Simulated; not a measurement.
# OsPd, r2SCAN: a self-consistent calculation at fixed positions

Program: an electronic-structure code (development build), plane waves with its own PAW datasets. The system is an isolated atom, molecule or cluster in a periodic box.

## Input

Lengths are in Å, energies in eV and positions fractional. Keys for the starting density, mixing and convergence are left out.

```yaml
crystal:
  lattice:
    - [11.859489, 0.0, 0.0]
    - [0.0, 12.817021, 0.0]
    - [0.0, 0.0, 10.599441]
  atoms:
    - { symbol: Os, position: [0.402367034, 0.383473831, 0.536390833], spin: 4.0 }
    - { symbol: Pd, position: [0.597632966, 0.616526169, 0.463609167], spin: -2.0 }
kpoints:
  mp_grid: { grid: [1, 1, 1], shift: [0.0, 0.0, 0.0] }
magnetization:
  spin_polarized: true
scf:
  occupations: { method: fermi_dirac }
hamiltonian:
  pseudopotentials: { kind: paw }
  xc: r2scan
basis:
  ecutwfc: 500
```

## Result

- Free energy: -18371.5691 eV per cell, -9185.7846 eV per atom (its zero depends on the PAW datasets)
- Energy extrapolated to zero smearing: -18371.5063 eV per cell
- Valence electrons: 34
- k-points at the start of the run: 1
- Spin: collinear
- Total spin moment of the cell: about 3.9 μB

Electrons near each atom are the smooth valence density's integral over a sphere (radii in Å: Os 1.40, Pd 1.40). The spheres may overlap, only waves up to 11 Å⁻¹ are summed, and the values aren't ionic charges. The spin moments are the program's own, from other spheres that don't overlap.

| Atom | Electrons | Spin moment, μB |
|---|---|---|
| Os 1 | 14.07 | 3.78 |
| Pd 2 | 16.96 | 0.01 |

Long-wave Fourier components of the smooth valence density, as its integral over the cell times exp(-iG·r), in electrons:

| h k l | d, Å | Re | Im |
|---|---|---|---|
| 0 1 0 | 12.817 | -24.5 | 1.39 |
| 1 0 0 | 11.860 | -26.8 | 1.20 |
| 0 0 1 | 10.599 | -31.7 | -0.47 |
| 1 1 0 | 8.705 | 7.19 | -2.17 |
| 1 -1 0 | 8.705 | 31.5 | 0.26 |
| 0 1 1 | 8.168 | 27.6 | -1.08 |
| 0 1 -1 | 8.168 | 18.1 | -1.79 |
| 1 0 1 | 7.903 | 29.1 | -0.81 |
| 1 0 -1 | 7.903 | 20.9 | -1.70 |
| 1 1 1 | 6.727 | -13.4 | 2.06 |
| 1 1 -1 | 6.727 | 0.00 | 2.38 |
| 1 -1 1 | 6.727 | -28.7 | -0.77 |
| 1 -1 -1 | 6.727 | -30.2 | 0.27 |
| 0 2 0 | 6.409 | 3.28 | -2.43 |

This state isn't known to be the ground state.
